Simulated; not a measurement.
# Ni10Y2, r2SCAN: a self-consistent calculation at fixed positions

Program: an electronic-structure code (development build), plane waves with its own PAW datasets. The cell is a slab in vacuum. It was generated, and needn't be a real material.

## Input

Lengths are in Å, energies in eV and positions fractional. Keys for the starting density, mixing and convergence are left out.

```yaml
crystal:
  lattice:
    - [4.688211, 0.0, 0.0]
    - [2.505627, -4.149891, 0.0]
    - [0.0, 0.0, 19.589752]
  atoms:
    - { symbol: Ni, position: [0.287232, 0.350975, 0.151042] }
    - { symbol: Ni, position: [0.269083, 0.34394, 0.344087] }
    - { symbol: Ni, position: [0.635408, 0.672714, 0.146395] }
    - { symbol: Ni, position: [0.6087, 0.698482, 0.357197] }
    - { symbol: "Y", position: [0.95823, 0.010796, 0.150147] }
    - { symbol: "Y", position: [0.908064, 0.016731, 0.349594] }
    - { symbol: Ni, position: [0.484222, 0.518911, 0.053158] }
    - { symbol: Ni, position: [0.444337, 0.521896, 0.2443] }
    - { symbol: Ni, position: [0.999231, 0.516101, 0.047157] }
    - { symbol: Ni, position: [0.944246, 0.518739, 0.249817] }
    - { symbol: Ni, position: [0.503263, 0.985662, 0.050606] }
    - { symbol: Ni, position: [0.435891, 0.041849, 0.248767] }
kpoints:
  mp_grid: { grid: [5, 4, 1], shift: [0.0, 0.0, 0.0] }
magnetization:
  spin_polarized: false
scf:
  occupations: { method: fermi_dirac }
  lower_state_search: "off"
hamiltonian:
  pseudopotentials: { kind: paw }
  xc: r2scan
basis:
  ecutwfc: 500
```

## Result

- Free energy: -66169.4223 eV per cell, -5514.1185 eV per atom (its zero depends on the PAW datasets)
- Energy extrapolated to zero smearing: -66169.1412 eV per cell
- Valence electrons: 202
- k-points at the start of the run: 11
- Spin: not polarised

Electrons near each atom are the smooth valence density's integral over a sphere (radii in Å: Ni 1.38, Y 1.40). The spheres may overlap, only waves up to 11 Å⁻¹ are summed, and the values aren't ionic charges.

| Atom | Electrons |
|---|---|
| Ni 1 | 18.12 |
| Ni 2 | 17.85 |
| Ni 3 | 18.13 |
| Ni 4 | 17.62 |
| Y 5 | 9.03 |
| Y 6 | 8.98 |
| Ni 7 | 17.81 |
| Ni 8 | 18.03 |
| Ni 9 | 17.75 |
| Ni 10 | 18.12 |
| Ni 11 | 17.75 |
| Ni 12 | 18.09 |

Long-wave Fourier components of the smooth valence density, as its integral over the cell times exp(-iG·r), in electrons:

| h k l | d, Å | Re | Im |
|---|---|---|---|
| 0 0 1 | 19.590 | 51.9 | -145 |
| 0 0 2 | 9.795 | -37.2 | -32.7 |
| 0 0 3 | 6.530 | 27.1 | -17.9 |
| 0 0 4 | 4.897 | -2.91 | -43.3 |
| 0 1 0 | 4.150 | -46.7 | 6.50 |
| 1 1 0 | 4.149 | -49.9 | -4.78 |
| 0 1 1 | 4.060 | -14.6 | 36.7 |
| 0 1 -1 | 4.060 | -18.5 | -29.2 |
| 1 1 1 | 4.059 | -16.4 | 35.8 |
| 1 1 -1 | 4.059 | -9.31 | -34.4 |
| 1 0 0 | 4.013 | -44.1 | -10.5 |
| 1 0 1 | 3.932 | -23.7 | 29.3 |
| 1 0 -1 | 3.932 | -4.02 | -32.5 |
| 0 0 5 | 3.918 | 1.93 | -16.8 |

This state isn't known to be the ground state.
